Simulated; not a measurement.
# Pt4Sr2Cd8, PBE: a self-consistent calculation at fixed positions

Program: an electronic-structure code (development build), plane waves with its own PAW datasets. The cell is strained, with displaced atoms. It was generated, and needn't be a real material.

## Input

Lengths are in Å, energies in eV and positions fractional. Keys for the starting density, mixing and convergence are left out.

```yaml
crystal:
  lattice:
    - [8.345715, -0.175502, 0.101136]
    - [-0.175502, 8.414479, -0.004748]
    - [0.055041, -0.002584, 4.46346]
  atoms:
    - { symbol: Pt, position: [0.231715, 0.2859, 0.040666] }
    - { symbol: Pt, position: [0.206278, 0.813535, 0.486754] }
    - { symbol: Pt, position: [0.749085, 0.743606, 0.94065] }
    - { symbol: Pt, position: [0.780895, 0.225073, 0.516907] }
    - { symbol: Sr, position: [0.0107, 0.024328, 0.975001] }
    - { symbol: Sr, position: [0.512311, 0.486378, 0.521239] }
    - { symbol: Cd, position: [0.882834, 0.432493, 0.949951] }
    - { symbol: Cd, position: [0.122642, 0.357012, 0.501754] }
    - { symbol: Cd, position: [0.149388, 0.598874, 0.041335] }
    - { symbol: Cd, position: [0.927041, 0.679043, 0.506358] }
    - { symbol: Cd, position: [0.334585, 0.090013, 0.571297] }
    - { symbol: Cd, position: [0.59543, 0.196314, 0.932889] }
    - { symbol: Cd, position: [0.670129, 0.898737, 0.466863] }
    - { symbol: Cd, position: [0.435757, 0.868737, 0.997985] }
kpoints:
  mp_grid: { grid: [2, 2, 4], shift: [0.0, 0.0, 0.5] }
magnetization:
  spin_polarized: false
scf:
  occupations: { method: fermi_dirac }
  lower_state_search: "off"
hamiltonian:
  pseudopotentials: { kind: paw }
  xc: pbe
basis:
  ecutwfc: 420
```

## Result

- Free energy: -123218.8534 eV per cell, -8801.3467 eV per atom (its zero depends on the PAW datasets)
- Energy extrapolated to zero smearing: -123218.7475 eV per cell
- Valence electrons: 252
- k-points at the start of the run: 8
- Spin: not polarised

Electrons near each atom are the smooth valence density's integral over a sphere (radii in Å: Pt 1.40, Sr 1.40, Cd 1.40). The spheres may overlap, only waves up to 11 Å⁻¹ are summed, and the values aren't ionic charges.

| Atom | Electrons |
|---|---|
| Pt 1 | 17.16 |
| Pt 2 | 17.01 |
| Pt 3 | 17.04 |
| Pt 4 | 17.01 |
| Sr 5 | 8.08 |
| Sr 6 | 7.98 |
| Cd 7 | 18.85 |
| Cd 8 | 19.11 |
| Cd 9 | 18.88 |
| Cd 10 | 19.02 |
| Cd 11 | 18.90 |
| Cd 12 | 18.92 |
| Cd 13 | 18.85 |
| Cd 14 | 18.76 |

Long-wave Fourier components of the smooth valence density, as its integral over the cell times exp(-iG·r), in electrons:

| h k l | d, Å | Re | Im |
|---|---|---|---|
| 0 1 0 | 8.409 | 2.47 | -0.16 |
| 1 0 0 | 8.338 | 13.7 | -3.31 |
| 1 -1 0 | 6.049 | -40.7 | -3.78 |
| 1 1 0 | 5.801 | -56.8 | 6.79 |
| 0 0 1 | 4.463 | -2.08 | 16.2 |
| 0 2 0 | 4.205 | -37.1 | 16.6 |
| 2 0 0 | 4.169 | -31.9 | -12.7 |
| 1 0 1 | 3.975 | -22.1 | -4.86 |
| 0 1 -1 | 3.942 | -26.8 | -6.77 |
| 0 1 1 | 3.941 | -7.18 | 1.92 |
| 1 0 -1 | 3.895 | 2.45 | 6.61 |
| 1 -2 0 | 3.819 | -3.75 | -5.21 |
| 2 -1 0 | 3.799 | -1.92 | -1.16 |
| 1 2 0 | 3.693 | 0.89 | -18.0 |

This state isn't known to be the ground state.
